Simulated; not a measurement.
# Cd2Yb4Se8, PBE: a self-consistent calculation at fixed positions

Program: an electronic-structure code (development build), plane waves with its own PAW datasets. The cell is strained, with displaced atoms. It was generated, and needn't be a real material.

## Input

Lengths are in Å, energies in eV and positions fractional. Keys for the starting density, mixing and convergence are left out.

```yaml
crystal:
  lattice:
    - [0.029957, 5.585872, 5.682477]
    - [5.664014, -0.005912, 5.718346]
    - [5.646897, 5.604624, 0.011205]
  atoms:
    - { symbol: Cd, position: [0.01275, 0.985587, 0.004101] }
    - { symbol: Cd, position: [0.279072, 0.245238, 0.234176] }
    - { symbol: Yb, position: [0.601462, 0.635347, 0.605138] }
    - { symbol: Yb, position: [0.102826, 0.607986, 0.641216] }
    - { symbol: Yb, position: [0.649281, 0.595086, 0.127914] }
    - { symbol: Yb, position: [0.603989, 0.105885, 0.638615] }
    - { symbol: Se, position: [0.378793, 0.373767, 0.352431] }
    - { symbol: Se, position: [0.374326, 0.907454, 0.863097] }
    - { symbol: Se, position: [0.380086, 0.384789, 0.874182] }
    - { symbol: Se, position: [0.876307, 0.378464, 0.874209] }
    - { symbol: Se, position: [0.885668, 0.378978, 0.357433] }
    - { symbol: Se, position: [0.877816, 0.881261, 0.863905] }
    - { symbol: Se, position: [0.371655, 0.873766, 0.340322] }
    - { symbol: Se, position: [0.870957, 0.863765, 0.397735] }
kpoints:
  mp_grid: { grid: [3, 3, 3], shift: [0.0, 0.5, 0.5] }
magnetization:
  spin_polarized: false
scf:
  occupations: { method: fermi_dirac }
  lower_state_search: "off"
hamiltonian:
  pseudopotentials: { kind: paw }
  xc: pbe
basis:
  ecutwfc: 420
```

## Result

- Free energy: -115456.0364 eV per cell, -8246.8597 eV per atom (its zero depends on the PAW datasets)
- Energy extrapolated to zero smearing: -115455.6751 eV per cell
- Valence electrons: 264
- k-points at the start of the run: 14
- Spin: not polarised

Electrons near each atom are the smooth valence density's integral over a sphere (radii in Å: Cd 1.40, Yb 1.40, Se 1.40). The spheres may overlap, only waves up to 11 Å⁻¹ are summed, and the values aren't ionic charges.

| Atom | Electrons |
|---|---|
| Cd 1 | 18.97 |
| Cd 2 | 19.17 |
| Yb 3 | 22.01 |
| Yb 4 | 22.09 |
| Yb 5 | 22.11 |
| Yb 6 | 22.14 |
| Se 7 | 15.26 |
| Se 8 | 15.29 |
| Se 9 | 15.22 |
| Se 10 | 15.19 |
| Se 11 | 15.11 |
| Se 12 | 15.11 |
| Se 13 | 15.13 |
| Se 14 | 15.18 |

Long-wave Fourier components of the smooth valence density, as its integral over the cell times exp(-iG·r), in electrons:

| h k l | d, Å | Re | Im |
|---|---|---|---|
| 0 1 0 | 6.540 | -13.0 | 11.3 |
| 1 1 1 | 6.531 | -12.2 | -17.5 |
| 0 0 1 | 6.514 | -7.58 | 11.3 |
| 1 0 0 | 6.485 | -14.9 | 10.9 |
| 1 1 0 | 5.695 | -10.9 | 1.84 |
| 0 1 1 | 5.640 | -3.63 | -1.28 |
| 1 0 1 | 5.598 | 3.32 | -0.27 |
| 1 2 1 | 4.024 | 30.9 | -8.51 |
| 0 1 -1 | 4.001 | 30.8 | -13.8 |
| 1 0 -1 | 3.991 | 30.7 | -7.08 |
| 2 1 1 | 3.983 | 31.2 | -12.0 |
| 1 1 2 | 3.978 | 31.3 | 1.75 |
| 1 -1 0 | 3.969 | 29.2 | -11.9 |
| 1 2 0 | 3.437 | 33.5 | 40.7 |

This state isn't known to be the ground state.
